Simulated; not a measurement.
# Hg2Cl2, r2SCAN with spin-orbit coupling: a self-consistent calculation at fixed positions

Program: an electronic-structure code (development build), plane waves with its own PAW datasets. The cell is strained, with displaced atoms. It was generated, and needn't be a real material.

## Input

Lengths are in Å, energies in eV and positions fractional. Keys for the starting density, mixing and convergence are left out.

```yaml
crystal:
  lattice:
    - [0.023082, 4.589069, -0.027932]
    - [4.592006, 0.023082, -0.085558]
    - [2.411764, 2.3401, -5.707714]
  atoms:
    - { symbol: Hg, position: [0.120839, 0.112088, 0.730872] }
    - { symbol: Hg, position: [0.844479, 0.844934, 0.238949] }
    - { symbol: Cl, position: [0.341242, 0.323868, 0.294449] }
    - { symbol: Cl, position: [0.712135, 0.58808, 0.624905] }
kpoints:
  mp_grid: { grid: [4, 4, 3], shift: [0.5, 0.5, 0.5] }
magnetization:
  noncollinear: true
  spin_orbit: true
scf:
  occupations: { method: fermi_dirac }
hamiltonian:
  pseudopotentials: { kind: paw_fr }
  xc: r2scan
basis:
  ecutwfc: 500
```

## Result

- Free energy: -29774.2789 eV per cell, -7443.5697 eV per atom (its zero depends on the PAW datasets)
- Energy extrapolated to zero smearing: -29774.2789 eV per cell
- Valence electrons: 54
- k-points at the start of the run: 24
- Spin: spinor wavefunctions, with every site's spin moment under 0.01 μB

Electrons near each atom are the smooth valence density's integral over a sphere (radii in Å: Hg 1.40, Cl 1.28). The spheres may overlap, only waves up to 11 Å⁻¹ are summed, and the values aren't ionic charges.

| Atom | Electrons |
|---|---|
| Hg 1 | 18.47 |
| Hg 2 | 18.58 |
| Cl 3 | 6.19 |
| Cl 4 | 6.32 |

Long-wave Fourier components of the smooth valence density, as the integral over the cell of the density times exp(-iG·r), in electrons:

| h k l | d, Å | Re | Im |
|---|---|---|---|
| 0 0 1 | 5.648 | -6.44 | -1.56 |
| 0 1 1 | 4.308 | 19.6 | 3.75 |
| 1 0 1 | 4.269 | 16.9 | 4.22 |
| 1 0 0 | 4.234 | 16.1 | 2.78 |
| 0 1 0 | 4.198 | 14.1 | 0.94 |
| 1 1 1 | 3.261 | 32.2 | 11.5 |
| 1 -1 0 | 3.229 | 33.0 | -3.82 |
| 0 1 2 | 2.965 | -11.7 | -0.76 |
| 1 0 2 | 2.928 | -9.49 | -2.60 |
| 1 0 -1 | 2.894 | -12.7 | -3.00 |
| 1 1 2 | 2.867 | -1.26 | -1.36 |
| 0 1 -1 | 2.860 | -11.7 | -0.61 |
| 1 -1 -1 | 2.825 | -4.91 | 3.27 |
| 0 0 2 | 2.824 | -25.9 | -5.90 |

This state isn't known to be the ground state.
